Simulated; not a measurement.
# Ga3Mg3La3, r2SCAN: a self-consistent calculation at fixed positions

Program: an electronic-structure code (development build), plane waves with its own PAW datasets. The cell matches entry 7222781 of the Crystallography Open Database, at 1.007 times its volume per atom.

## Input

Lengths are in Å, energies in eV and positions fractional. Keys for the starting density, mixing and convergence are left out.

```yaml
crystal:
  lattice:
    - [7.61869232, 0.0, 0.0]
    - [-3.80934616, 6.59798599, 0.0]
    - [0.0, 0.0, 4.60609181]
  atoms:
    - { symbol: Ga, position: [0.3333, 0.6667, 0.5] }
    - { symbol: Ga, position: [0.6667, 0.3333, 0.5] }
    - { symbol: Ga, position: [0.0, 0.0, 0.0] }
    - { symbol: Mg, position: [0.2415, 0.0, 0.5] }
    - { symbol: Mg, position: [0.7585, 0.7585, 0.5] }
    - { symbol: Mg, position: [0.0, 0.2415, 0.5] }
    - { symbol: La, position: [0.57829, 0.0, 0.0] }
    - { symbol: La, position: [0.42171, 0.42171, 0.0] }
    - { symbol: La, position: [0.0, 0.57829, 0.0] }
kpoints:
  mp_grid: { grid: [3, 3, 4], shift: [0.0, 0.0, 0.0] }
magnetization:
  spin_polarized: false
scf:
  occupations: { method: fermi_dirac }
  lower_state_search: "off"
hamiltonian:
  pseudopotentials: { kind: paw }
  xc: r2scan
basis:
  ecutwfc: 500
```

## Result

- Free energy: -35948.9691 eV per cell, -3994.3299 eV per atom (its zero depends on the PAW datasets)
- Energy extrapolated to zero smearing: -35948.9087 eV per cell
- Valence electrons: 102
- k-points at the start of the run: 12
- Spin: not polarised

Electrons near each atom are the smooth valence density's integral over a sphere (radii in Å: Ga 1.40, Mg 1.40, La 1.40). The spheres may overlap, only waves up to 11 Å⁻¹ are summed, and the values aren't ionic charges.

| Atom | Electrons |
|---|---|
| Ga 1 | 12.08 |
| Ga 2 | 12.08 |
| Ga 3 | 12.03 |
| Mg 4 | 8.91 |
| Mg 5 | 8.91 |
| Mg 6 | 8.91 |
| La 7 | 8.19 |
| La 8 | 8.19 |
| La 9 | 8.19 |

Long-wave Fourier components of the smooth valence density, as its integral over the cell times exp(-iG·r), in electrons:

| h k l | d, Å | Re | Im |
|---|---|---|---|
| 1 0 0 | 6.598 | 3.42 | 0.00 |
| 0 1 0 | 6.598 | 3.42 | 0.00 |
| 1 -1 0 | 6.598 | 3.40 | 0.00 |
| 0 0 1 | 4.606 | -15.7 | 0.00 |
| 1 1 0 | 3.809 | 17.3 | -4.86 |
| 2 -1 0 | 3.809 | 17.3 | 4.86 |
| 1 -2 0 | 3.809 | 17.3 | -4.86 |
| 1 0 1 | 3.777 | 7.66 | 0.00 |
| 1 0 -1 | 3.777 | 7.66 | 0.00 |
| 0 1 1 | 3.777 | 7.66 | 0.00 |
| 0 1 -1 | 3.777 | 7.66 | 0.00 |
| 1 -1 1 | 3.777 | 7.67 | 0.00 |
| 1 -1 -1 | 3.777 | 7.67 | 0.00 |
| 2 0 0 | 3.299 | 2.25 | 0.00 |

This state isn't known to be the ground state.
